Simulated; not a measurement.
# Er10Te10Ba4Al4Ge4H4, a composed functional: a self-consistent calculation at fixed positions

Program: an electronic-structure code (development build), plane waves with its own PAW datasets. The cell is a stack of two films. It was generated, and needn't be a real material.

## Input

Lengths are in Å, energies in eV and positions fractional. Keys for the starting density, mixing and convergence are left out.

```yaml
crystal:
  lattice:
    - [4.211418, -0.152587, -0.061462]
    - [2.237852, -3.697317, 0.01604]
    - [-0.80389, -0.706367, 53.895096]
  atoms:
    - { symbol: Er, position: [0.933458, 0.366647, 0.016355] }
    - { symbol: Er, position: [0.264837, 0.706885, 0.077705] }
    - { symbol: Er, position: [0.631788, 0.035206, 0.139019] }
    - { symbol: Er, position: [0.947671, 0.343297, 0.196529] }
    - { symbol: Er, position: [0.327265, 0.691548, 0.261723] }
    - { symbol: Er, position: [0.618571, 0.998525, 0.321083] }
    - { symbol: Er, position: [0.958817, 0.34278, 0.383925] }
    - { symbol: Er, position: [0.265728, 0.717516, 0.442595] }
    - { symbol: Er, position: [0.603878, 0.037154, 0.506826] }
    - { symbol: Er, position: [0.977263, 0.305051, 0.565842] }
    - { symbol: Te, position: [0.588077, 0.066367, 0.042644] }
    - { symbol: Te, position: [0.956412, 0.372472, 0.109989] }
    - { symbol: Te, position: [0.285126, 0.702417, 0.169902] }
    - { symbol: Te, position: [0.610624, 0.013472, 0.228636] }
    - { symbol: Te, position: [0.936106, 0.385159, 0.290691] }
    - { symbol: Te, position: [0.304442, 0.66427, 0.349147] }
    - { symbol: Te, position: [0.619894, 0.026573, 0.413288] }
    - { symbol: Te, position: [0.954988, 0.373521, 0.474168] }
    - { symbol: Te, position: [0.303423, 0.681136, 0.531953] }
    - { symbol: Te, position: [0.594015, 0.030751, 0.592354] }
    - { symbol: Ba, position: [0.909241, 0.158181, 0.647109] }
    - { symbol: Ba, position: [0.867109, 0.198503, 0.741254] }
    - { symbol: Ba, position: [0.904492, 0.16186, 0.831896] }
    - { symbol: Ba, position: [0.865534, 0.174817, 0.929685] }
    - { symbol: Al, position: [0.610093, 0.792408, 0.695281] }
    - { symbol: Al, position: [0.560631, 0.863183, 0.790009] }
    - { symbol: Al, position: [0.566591, 0.802536, 0.88283] }
    - { symbol: Al, position: [0.546721, 0.864405, 0.97765] }
    - { symbol: Ge, position: [0.214826, 0.510753, 0.686548] }
    - { symbol: Ge, position: [0.192875, 0.501779, 0.782973] }
    - { symbol: Ge, position: [0.21611, 0.520155, 0.876464] }
    - { symbol: Ge, position: [0.215218, 0.518083, 0.968333] }
    - { symbol: H, position: [0.550119, 0.854431, 0.636289] }
    - { symbol: H, position: [0.547669, 0.880075, 0.728267] }
    - { symbol: H, position: [0.554198, 0.859712, 0.819316] }
    - { symbol: H, position: [0.536252, 0.879547, 0.913511] }
kpoints:
  mp_grid: { grid: [5, 5, 1], shift: [0.0, 0.0, 0.0] }
magnetization:
  spin_polarized: false
scf:
  occupations: { method: fermi_dirac, width: 0.0369 }
  lower_state_search: "off"
hamiltonian:
  pseudopotentials: { kind: paw }
  xc: { exchange: rpw86, correlation: pbe }
basis:
  ecutwfc: 420
```

## Result

- Free energy: -235455.9710 eV per cell, -6540.4436 eV per atom (its zero depends on the PAW datasets)
- Energy extrapolated to zero smearing: -235455.3660 eV per cell
- Valence electrons: 492
- k-points at the start of the run: 13
- Spin: not polarised

Electrons near each atom are the smooth valence density's integral over a sphere (radii in Å: Er 1.40, Te 1.40, Ba 1.40, Al 1.40, Ge 1.40, H 0.66). The spheres may overlap, only waves up to 11 Å⁻¹ are summed, and the values aren't ionic charges.

| Atom | Electrons |
|---|---|
| Er 1 | 20.25 |
| Er 2 | 20.11 |
| Er 3 | 20.24 |
| Er 4 | 20.28 |
| Er 5 | 20.23 |
| Er 6 | 20.27 |
| Er 7 | 20.18 |
| Er 8 | 20.22 |
| Er 9 | 20.29 |
| Er 10 | 20.26 |
| Te 11 | 14.46 |
| Te 12 | 14.44 |
| Te 13 | 14.52 |
| Te 14 | 14.39 |
| Te 15 | 14.52 |
| Te 16 | 14.43 |
| Te 17 | 14.50 |
| Te 18 | 14.41 |
| Te 19 | 14.50 |
| Te 20 | 14.38 |
| Ba 21 | 7.46 |
| Ba 22 | 7.44 |
| Ba 23 | 7.44 |
| Ba 24 | 7.46 |
| Al 25 | 2.38 |
| Al 26 | 2.55 |
| Al 27 | 2.38 |
| Al 28 | 2.32 |
| Ge 29 | 13.27 |
| Ge 30 | 13.31 |
| Ge 31 | 13.22 |
| Ge 32 | 13.23 |
| H 33 | 0.67 |
| H 34 | 0.70 |
| H 35 | 0.77 |
| H 36 | 0.72 |

Long-wave Fourier components of the smooth valence density, as its integral over the cell times exp(-iG·r), in electrons:

| h k l | d, Å | Re | Im |
|---|---|---|---|
| 0 0 1 | 53.862 | -27.9 | -94.7 |
| 0 0 2 | 26.931 | 26.3 | -15.3 |
| 0 0 3 | 17.954 | -18.6 | -11.5 |
| 0 0 4 | 13.466 | 13.1 | -21.9 |
| 0 0 5 | 10.773 | 0.98 | 7.97 |
| 0 0 6 | 8.977 | 4.13 | -15.8 |
| 0 0 7 | 7.695 | 17.6 | -0.33 |
| 0 0 8 | 6.733 | -14.6 | -15.9 |
| 0 0 9 | 5.985 | 17.7 | -6.51 |
| 0 0 10 | 5.386 | 8.73 | 22.3 |
| 0 0 11 | 4.897 | -29.5 | 0.09 |
| 0 0 12 | 4.489 | 0.45 | -19.9 |
| 0 0 13 | 4.143 | -21.3 | -7.58 |
| 0 0 14 | 3.847 | -1.64 | -18.2 |

This state isn't known to be the ground state.
